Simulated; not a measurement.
# C4H6, r2SCAN: a self-consistent calculation at fixed positions

Program: an electronic-structure code (development build), plane waves with its own PAW datasets. The cell is a slab in vacuum. It was generated, and needn't be a real material.

## Input

Lengths are in Å, energies in eV and positions fractional. Keys for the starting density, mixing and convergence are left out.

```yaml
crystal:
  lattice:
    - [4.697934, 0.0, 0.0]
    - [0.474218, 4.662518, 0.0]
    - [0.0, 0.0, 16.670894]
  atoms:
    - { symbol: C, position: [0.142543, 0.182293, 0.124689] }
    - { symbol: C, position: [0.987108, 0.031111, 0.163871] }
    - { symbol: C, position: [0.307215, 0.321641, 0.083965] }
    - { symbol: C, position: [0.820169, 0.840999, 0.219063] }
    - { symbol: H, position: [0.291942, 0.29311, 0.022549] }
    - { symbol: H, position: [0.73434, 0.758364, 0.045735] }
    - { symbol: H, position: [0.523655, 0.25428, 0.094245] }
    - { symbol: H, position: [0.885875, 0.64342, 0.204515] }
    - { symbol: H, position: [0.604702, 0.897776, 0.19448] }
    - { symbol: H, position: [0.262995, 0.525961, 0.091109] }
kpoints:
  mp_grid: { grid: [4, 4, 1], shift: [0.5, 0.0, 0.0] }
magnetization:
  spin_polarized: false
scf:
  occupations: { method: fermi_dirac }
  lower_state_search: "off"
hamiltonian:
  pseudopotentials: { kind: paw }
  xc: r2scan
basis:
  ecutwfc: 500
```

## Result

- Free energy: -1093.6929 eV per cell, -109.3693 eV per atom (its zero depends on the PAW datasets)
- Energy extrapolated to zero smearing: -1093.5842 eV per cell
- Valence electrons: 22
- k-points at the start of the run: 8
- Spin: not polarised

Electrons near each atom are the smooth valence density's integral over a sphere (radii in Å: C 1.06, H 0.66). The spheres may overlap, only waves up to 11 Å⁻¹ are summed, and the values aren't ionic charges.

| Atom | Electrons |
|---|---|
| C 1 | 4.85 |
| C 2 | 4.36 |
| C 3 | 5.33 |
| C 4 | 4.25 |
| H 5 | 0.92 |
| H 6 | 0.47 |
| H 7 | 0.91 |
| H 8 | 1.02 |
| H 9 | 0.85 |
| H 10 | 1.03 |

Long-wave Fourier components of the smooth valence density, as its integral over the cell times exp(-iG·r), in electrons:

| h k l | d, Å | Re | Im |
|---|---|---|---|
| 0 0 1 | 16.671 | 13.1 | -15.3 |
| 0 0 2 | 8.335 | -2.38 | -15.2 |
| 0 0 3 | 5.557 | -7.95 | -4.94 |
| 1 0 0 | 4.674 | 4.17 | -1.86 |
| 0 1 0 | 4.662 | 3.90 | -3.12 |
| 1 0 1 | 4.500 | 1.74 | -7.98 |
| 1 0 -1 | 4.500 | 0.71 | 0.48 |
| 0 1 1 | 4.490 | 0.27 | -8.54 |
| 0 1 -1 | 4.490 | 1.40 | -0.20 |
| 0 0 4 | 4.168 | -3.74 | 1.03 |
| 1 0 2 | 4.077 | -6.98 | -8.09 |
| 1 0 -2 | 4.077 | -0.34 | -1.99 |
| 0 1 2 | 4.069 | -8.41 | -7.06 |
| 0 1 -2 | 4.069 | 0.29 | -1.86 |

This state isn't known to be the ground state.
